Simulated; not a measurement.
# CNi2PAs, r2SCAN: a self-consistent calculation at fixed positions

Program: an electronic-structure code (development build), plane waves with its own PAW datasets. The cell is a crystal's, with a point defect. It was generated, and needn't be a real material.

## Input

Lengths are in Å, energies in eV and positions fractional. Keys for the starting density, mixing and convergence are left out.

```yaml
crystal:
  lattice:
    - [-0.0467, 3.492429, -0.042111]
    - [3.520419, -0.0467, 0.056786]
    - [1.667965, 1.773955, -4.318133]
  atoms:
    - { symbol: C, position: [0.014638, 0.964975, 0.995766] }
    - { symbol: Ni, position: [0.762247, 0.252275, 0.470751] }
    - { symbol: Ni, position: [0.256499, 0.76953, 0.528989] }
    - { symbol: P, position: [0.379123, 0.405268, 0.261692] }
    - { symbol: As, position: [0.673896, 0.64498, 0.739026] }
kpoints:
  mp_grid: { grid: [6, 6, 4], shift: [0.5, 0.0, 0.5] }
magnetization:
  spin_polarized: false
scf:
  occupations: { method: methfessel_paxton, width: 0.0293 }
  lower_state_search: "off"
hamiltonian:
  pseudopotentials: { kind: paw }
  xc: r2scan
basis:
  ecutwfc: 500
```

## Result

- Free energy: -17557.6078 eV per cell, -3511.5216 eV per atom (its zero depends on the PAW datasets)
- Energy extrapolated to zero smearing: -17557.6078 eV per cell
- Valence electrons: 60
- k-points at the start of the run: 72
- Spin: not polarised

Electrons near each atom are the smooth valence density's integral over a sphere (radii in Å: C 1.06, Ni 1.38, P 1.39, As 1.40). The spheres may overlap, only waves up to 11 Å⁻¹ are summed, and the values aren't ionic charges.

| Atom | Electrons |
|---|---|
| C 1 | 3.21 |
| Ni 2 | 19.26 |
| Ni 3 | 19.52 |
| P 4 | 6.07 |
| As 5 | 15.84 |

Long-wave Fourier components of the smooth valence density, as its integral over the cell times exp(-iG·r), in electrons:

| h k l | d, Å | Re | Im |
|---|---|---|---|
| 0 0 1 | 4.323 | -28.7 | 9.08 |
| 0 1 0 | 3.295 | -4.34 | 7.62 |
| 1 0 1 | 3.263 | -3.26 | -4.32 |
| 0 1 1 | 3.223 | -13.1 | -4.23 |
| 1 0 0 | 3.211 | -3.36 | 7.64 |
| 1 -1 0 | 2.511 | -13.4 | -2.18 |
| 1 1 1 | 2.446 | -13.0 | -0.15 |
| 0 1 -1 | 2.265 | 11.6 | 3.98 |
| 1 0 2 | 2.248 | -1.13 | -5.80 |
| 1 -1 1 | 2.209 | 24.8 | 7.08 |
| 1 0 -1 | 2.197 | 4.55 | 2.81 |
| 0 1 2 | 2.196 | 16.8 | -5.51 |
| 0 0 2 | 2.162 | 14.0 | -0.89 |
| 1 -1 -1 | 2.135 | 20.6 | -7.11 |

This state isn't known to be the ground state.
